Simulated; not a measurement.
# OF2, BLYP: a self-consistent calculation at fixed positions

Program: an electronic-structure code (development build), plane waves with its own PAW datasets. The system is an isolated atom, molecule or cluster in a periodic box.

## Input

Lengths are in Å, energies in eV and positions fractional. Keys for the starting density, mixing and convergence are left out.

```yaml
crystal:
  lattice:
    - [11.481823, 0.0, 0.0]
    - [0.0, 11.481823, 0.0]
    - [0.0, 0.0, 11.481823]
  atoms:
    - { symbol: O, position: [0.5, 0.5, 0.5] }
    - { symbol: F, position: [0.5, 0.5, 0.598808707] }
    - { symbol: F, position: [0.5, 0.5, 0.401191293] }
kpoints:
  mp_grid: { grid: [1, 1, 1], shift: [0.0, 0.0, 0.0] }
magnetization:
  spin_polarized: false
scf:
  occupations: { method: fermi_dirac }
  lower_state_search: "off"
hamiltonian:
  pseudopotentials: { kind: paw }
  xc: blyp
basis:
  ecutwfc: 420
```

## Result

- Free energy: -2171.2458 eV per cell, -723.7486 eV per atom (its zero depends on the PAW datasets)
- Energy extrapolated to zero smearing: -2171.2296 eV per cell
- Valence electrons: 20
- k-points at the start of the run: 1
- Spin: not polarised

Electrons near each atom are the smooth valence density's integral over a sphere (radii in Å: O 0.95, F 0.96). The spheres may overlap, only waves up to 11 Å⁻¹ are summed, and the values aren't ionic charges.

| Atom | Electrons |
|---|---|
| O 1 | 7.41 |
| F 2 | 7.35 |
| F 3 | 7.35 |

Long-wave Fourier components of the smooth valence density, as its integral over the cell times exp(-iG·r), in electrons:

| h k l | d, Å | Re | Im |
|---|---|---|---|
| 0 0 1 | 11.482 | -17.0 | 0.00 |
| 0 1 0 | 11.482 | -19.6 | 0.00 |
| 1 0 0 | 11.482 | -19.6 | 0.00 |
| 0 1 1 | 8.119 | 16.6 | 0.00 |
| 0 1 -1 | 8.119 | 16.6 | 0.00 |
| 1 0 1 | 8.119 | 16.6 | 0.00 |
| 1 0 -1 | 8.119 | 16.6 | 0.00 |
| 1 1 0 | 8.119 | 19.1 | 0.00 |
| 1 -1 0 | 8.119 | 19.1 | 0.00 |
| 1 1 1 | 6.629 | -16.3 | 0.00 |
| 1 1 -1 | 6.629 | -16.3 | 0.00 |
| 1 -1 1 | 6.629 | -16.3 | 0.00 |
| 1 -1 -1 | 6.629 | -16.3 | 0.00 |
| 0 0 2 | 5.741 | 9.52 | 0.00 |

This state isn't known to be the ground state.
